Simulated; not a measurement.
# Eu4Zn4Mg6, r2SCAN: a self-consistent calculation at fixed positions

Program: an electronic-structure code (development build), plane waves with its own PAW datasets. The cell is a known structure type with other elements put in, at an estimated volume. It was generated, and needn't be a real material.

## Input

Lengths are in Å, energies in eV and positions fractional. Keys for the starting density, mixing and convergence are left out.

```yaml
crystal:
  lattice:
    - [0.0, 4.177232, 0.0]
    - [7.869492, -2.088616, 0.0]
    - [-0.933324, 2.088616, -9.365147]
  atoms:
    - { symbol: Eu, position: [0.26674, 0.86919, 0.33571] }
    - { symbol: Eu, position: [0.73326, 0.13081, 0.66429] }
    - { symbol: Eu, position: [0.39395, 0.73768, 0.94978] }
    - { symbol: Eu, position: [0.60605, 0.26232, 0.05022] }
    - { symbol: Zn, position: [0.04012, 0.76594, 0.6857] }
    - { symbol: Zn, position: [0.95988, 0.23406, 0.3143] }
    - { symbol: Zn, position: [0.41019, 0.47324, 0.65286] }
    - { symbol: Zn, position: [0.58981, 0.52676, 0.34714] }
    - { symbol: Mg, position: [0.07743, 0.02999, 0.87513] }
    - { symbol: Mg, position: [0.92257, 0.97001, 0.12487] }
    - { symbol: Mg, position: [0.15341, 0.50649, 0.19967] }
    - { symbol: Mg, position: [0.84659, 0.49351, 0.80033] }
    - { symbol: Mg, position: [0.38709, 0.2341, 0.45992] }
    - { symbol: Mg, position: [0.61291, 0.7659, 0.54008] }
kpoints:
  mp_grid: { grid: [5, 3, 2], shift: [0.5, 0.5, 0.0] }
magnetization:
  spin_polarized: false
scf:
  occupations: { method: fermi_dirac, width: 0.0398 }
  lower_state_search: standard
hamiltonian:
  pseudopotentials: { kind: paw }
  xc: r2scan
basis:
  ecutwfc: 500
```

## Result

- Free energy: -59946.4250 eV per cell, -4281.8875 eV per atom (its zero depends on the PAW datasets)
- Energy extrapolated to zero smearing: -59946.3569 eV per cell
- Valence electrons: 176
- k-points at the start of the run: 16
- Spin: not polarised

Electrons near each atom are the smooth valence density's integral over a sphere (radii in Å: Eu 1.40, Zn 1.40, Mg 1.40). The spheres may overlap, only waves up to 11 Å⁻¹ are summed, and the values aren't ionic charges.

| Atom | Electrons |
|---|---|
| Eu 1 | 14.78 |
| Eu 2 | 14.78 |
| Eu 3 | 14.75 |
| Eu 4 | 14.75 |
| Zn 5 | 11.40 |
| Zn 6 | 11.40 |
| Zn 7 | 11.36 |
| Zn 8 | 11.36 |
| Mg 9 | 9.20 |
| Mg 10 | 9.20 |
| Mg 11 | 9.23 |
| Mg 12 | 9.23 |
| Mg 13 | 9.30 |
| Mg 14 | 9.30 |

Long-wave Fourier components of the smooth valence density, as its integral over the cell times exp(-iG·r), in electrons:

| h k l | d, Å | Re | Im |
|---|---|---|---|
| 0 0 1 | 9.365 | -7.45 | 0.00 |
| 0 1 0 | 7.831 | 0.07 | 0.00 |
| 0 1 -1 | 6.324 | 13.6 | 0.00 |
| 0 1 1 | 5.734 | -4.63 | 0.00 |
| 0 0 2 | 4.683 | -11.2 | 0.00 |
| 0 1 -2 | 4.207 | 18.4 | 0.00 |
| 1 0 0 | 3.966 | -7.60 | 0.00 |
| 1 -1 1 | 3.966 | -7.59 | 0.00 |
| 1 0 1 | 3.925 | -2.24 | 0.00 |
| 1 -1 0 | 3.925 | -2.27 | 0.00 |
| 0 2 0 | 3.915 | -10.6 | 0.00 |
| 0 1 2 | 3.854 | 3.39 | 0.00 |
| 0 2 -1 | 3.747 | -7.61 | 0.00 |
| 0 2 1 | 3.491 | 19.9 | 0.00 |

This state isn't known to be the ground state.
